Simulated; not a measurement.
# H6Sb2, PBE: a self-consistent calculation at fixed positions

Program: an electronic-structure code (development build), plane waves with its own PAW datasets. The cell is a known structure type with other elements put in, then strained and with its atoms displaced. It was generated, and needn't be a real material.

## Input

Lengths are in Å, energies in eV and positions fractional. Keys for the starting density, mixing and convergence are left out.

```yaml
crystal:
  lattice:
    - [4.601059, -0.003846, 0.010762]
    - [-0.003846, 4.511995, 0.007636]
    - [0.010762, 0.007636, 4.580954]
  atoms:
    - { symbol: H, position: [0.261611, 0.008684, 0.532909] }
    - { symbol: H, position: [0.497936, 0.742619, 0.034019] }
    - { symbol: H, position: [0.770372, 0.080054, 0.494198] }
    - { symbol: H, position: [0.453577, 0.228189, 0.103203] }
    - { symbol: H, position: [0.017663, 0.496201, 0.771999] }
    - { symbol: H, position: [0.981044, 0.517334, 0.291953] }
    - { symbol: Sb, position: [0.054513, 0.957083, 0.917647] }
    - { symbol: Sb, position: [0.490714, 0.595119, 0.457278] }
kpoints:
  mp_grid: { grid: [4, 4, 4], shift: [0.5, 0.5, 0.5] }
magnetization:
  spin_polarized: false
scf:
  occupations: { method: fermi_dirac }
  lower_state_search: "off"
hamiltonian:
  pseudopotentials: { kind: paw }
  xc: pbe
basis:
  ecutwfc: 420
```

## Result

- Free energy: -13057.9707 eV per cell, -1632.2463 eV per atom (its zero depends on the PAW datasets)
- Energy extrapolated to zero smearing: -13057.9651 eV per cell
- Valence electrons: 36
- k-points at the start of the run: 32
- Spin: not polarised

Electrons near each atom are the smooth valence density's integral over a sphere (radii in Å: H 0.66, Sb 1.40). The spheres may overlap, only waves up to 11 Å⁻¹ are summed, and the values aren't ionic charges.

| Atom | Electrons |
|---|---|
| H 1 | 0.60 |
| H 2 | 0.58 |
| H 3 | 0.53 |
| H 4 | 0.55 |
| H 5 | 0.55 |
| H 6 | 0.54 |
| Sb 7 | 12.79 |
| Sb 8 | 12.78 |

Long-wave Fourier components of the smooth valence density, as its integral over the cell times exp(-iG·r), in electrons:

| h k l | d, Å | Re | Im |
|---|---|---|---|
| 1 0 0 | 4.601 | -0.55 | -4.75 |
| 0 0 1 | 4.581 | -1.34 | 2.07 |
| 0 1 0 | 4.512 | 1.51 | 9.00 |
| 1 0 1 | 3.254 | 16.9 | 4.93 |
| 1 0 -1 | 3.239 | 13.6 | -9.79 |
| 1 -1 0 | 3.224 | 13.4 | 0.19 |
| 0 1 1 | 3.220 | 13.9 | 4.07 |
| 1 1 0 | 3.219 | 15.8 | -5.47 |
| 0 1 -1 | 3.209 | 14.0 | -8.94 |
| 1 1 1 | 2.641 | -0.58 | 5.60 |
| 1 -1 1 | 2.638 | 3.22 | -6.95 |
| 1 -1 -1 | 2.635 | -3.23 | -9.77 |
| 1 1 -1 | 2.627 | 0.46 | 1.12 |
| 2 0 0 | 2.300 | 13.1 | -3.02 |

This state isn't known to be the ground state.
